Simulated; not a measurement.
# B2Ag2Y, PBE0 with spin-orbit coupling: a self-consistent calculation at fixed positions

Program: an electronic-structure code (development build), plane waves with its own PAW datasets. The cell is a known structure type with other elements put in, at an estimated volume. It was generated, and needn't be a real material.

## Input

Lengths are in Å, energies in eV and positions fractional. Keys for the starting density, mixing and convergence are left out.

```yaml
crystal:
  lattice:
    - [0.0, 3.890392, 0.0]
    - [3.890392, 0.0, 0.0]
    - [1.945196, 1.945196, -5.183719]
  atoms:
    - { symbol: B, position: [0.375, 0.375, 0.25] }
    - { symbol: B, position: [0.625, 0.625, 0.75] }
    - { symbol: Ag, position: [0.75, 0.25, 0.5] }
    - { symbol: Ag, position: [0.25, 0.75, 0.5] }
    - { symbol: "Y", position: [0.0, 0.0, 0.0] }
kpoints:
  mp_grid: { grid: [3, 3, 2], shift: [0, 0, 0] }
magnetization:
  noncollinear: true
  spin_orbit: true
scf:
  occupations: { method: fermi_dirac }
hamiltonian:
  pseudopotentials: { kind: paw_fr }
  xc: pbe0
basis:
  ecutwfc: 420
```

## Result

The hybrid ran on the mesh above. Its free energy and density were then corrected to a 5×5×4 mesh, by adding the change that a PBE run showed between the two meshes.

- Free energy: -19344.4081 eV per cell, -3868.8816 eV per atom (its zero depends on the PAW datasets)
- Valence electrons: 55
- k-points at the start of the run: 8
- Spin: spinor wavefunctions, with every site's spin moment under 0.01 μB

Electrons near each atom are the smooth valence density's integral over a sphere (radii in Å: B 1.15, Ag 1.40, Y 1.40). The spheres may overlap, only waves up to 11 Å⁻¹ are summed, and the values aren't ionic charges.

| Atom | Electrons |
|---|---|
| B 1 | 2.47 |
| B 2 | 2.47 |
| Ag 3 | 18.44 |
| Ag 4 | 18.44 |
| Y 5 | 8.70 |

Long-wave Fourier components of the smooth valence density, as its integral over the cell times exp(-iG·r), in electrons:

| h k l | d, Å | Re | Im |
|---|---|---|---|
| 0 0 1 | 5.184 | -24.5 | 0.00 |
| 0 1 0 | 3.642 | 3.85 | 0.00 |
| 0 1 1 | 3.642 | 3.84 | 0.00 |
| 1 0 0 | 3.642 | 3.85 | 0.00 |
| 1 0 1 | 3.642 | 3.84 | 0.00 |
| 1 1 1 | 2.751 | -16.8 | 0.00 |
| 1 -1 0 | 2.751 | -16.8 | 0.00 |
| 0 0 2 | 2.592 | 24.6 | 0.00 |
| 0 1 2 | 2.584 | 5.64 | 0.00 |
| 0 1 -1 | 2.584 | 5.64 | 0.00 |
| 1 0 2 | 2.584 | 5.64 | 0.00 |
| 1 0 -1 | 2.584 | 5.64 | 0.00 |
| 1 1 0 | 2.430 | 24.9 | 0.00 |
| 1 1 2 | 2.430 | 24.9 | 0.00 |

This state isn't known to be the ground state.
